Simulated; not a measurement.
# F6AgK2, PBE: a self-consistent calculation at fixed positions

Program: an electronic-structure code (development build), plane waves with its own PAW datasets. The cell is a known structure type with other elements put in, then strained and with its atoms displaced. It was generated, and needn't be a real material.

## Input

Lengths are in Å, energies in eV and positions fractional. Keys for the starting density, mixing and convergence are left out.

```yaml
crystal:
  lattice:
    - [3.013799, 5.251504, 0.201331]
    - [-3.054175, 5.274815, 0.110176]
    - [0.071494, 0.141058, 4.697893]
  atoms:
    - { symbol: F, position: [0.161098, 0.668208, 0.774067] }
    - { symbol: F, position: [0.180072, 0.153506, 0.771352] }
    - { symbol: F, position: [0.687301, 0.155869, 0.776513] }
    - { symbol: F, position: [0.838447, 0.331557, 0.232479] }
    - { symbol: F, position: [0.32541, 0.834825, 0.231624] }
    - { symbol: F, position: [0.816122, 0.848465, 0.223799] }
    - { symbol: Ag, position: [0.0195, 0.99072, 0.006533] }
    - { symbol: K, position: [0.342754, 0.337156, 0.291486] }
    - { symbol: K, position: [0.667853, 0.660372, 0.694281] }
kpoints:
  mp_grid: { grid: [4, 4, 4], shift: [0.5, 0.0, 0.0] }
magnetization:
  spin_polarized: false
scf:
  occupations: { method: methfessel_paxton, width: 0.0209 }
  lower_state_search: "off"
hamiltonian:
  pseudopotentials: { kind: paw }
  xc: pbe
basis:
  ecutwfc: 420
```

## Result

- Free energy: -15515.7190 eV per cell, -1723.9688 eV per atom (its zero depends on the PAW datasets)
- Energy extrapolated to zero smearing: -15515.7189 eV per cell
- Valence electrons: 79
- k-points at the start of the run: 32
- Spin: not polarised

Electrons near each atom are the smooth valence density's integral over a sphere (radii in Å: F 0.96, Ag 1.40, K 1.40). The spheres may overlap, only waves up to 11 Å⁻¹ are summed, and the values aren't ionic charges.

| Atom | Electrons |
|---|---|
| F 1 | 6.62 |
| F 2 | 6.63 |
| F 3 | 6.59 |
| F 4 | 6.61 |
| F 5 | 6.64 |
| F 6 | 6.61 |
| Ag 7 | 18.31 |
| K 8 | 7.79 |
| K 9 | 7.79 |

Long-wave Fourier components of the smooth valence density, as its integral over the cell times exp(-iG·r), in electrons:

| h k l | d, Å | Re | Im |
|---|---|---|---|
| 0 1 0 | 5.274 | 16.6 | 1.01 |
| 1 1 0 | 5.256 | 16.4 | -0.95 |
| 1 0 0 | 5.233 | 15.3 | -1.37 |
| 0 0 1 | 4.690 | 16.8 | -0.86 |
| 1 1 1 | 3.608 | 15.8 | -0.52 |
| 1 0 1 | 3.594 | 16.7 | -1.49 |
| 0 1 1 | 3.511 | 16.3 | 0.20 |
| 0 1 -1 | 3.499 | 16.5 | 0.82 |
| 1 1 -1 | 3.400 | 15.8 | 0.76 |
| 1 0 -1 | 3.399 | 15.1 | -2.23 |
| 1 2 0 | 3.046 | 11.6 | -0.08 |
| 1 -1 0 | 3.033 | 11.3 | -1.72 |
| 2 1 0 | 3.022 | 11.5 | -2.52 |
| 0 2 0 | 2.637 | -5.85 | 1.03 |

This state isn't known to be the ground state.
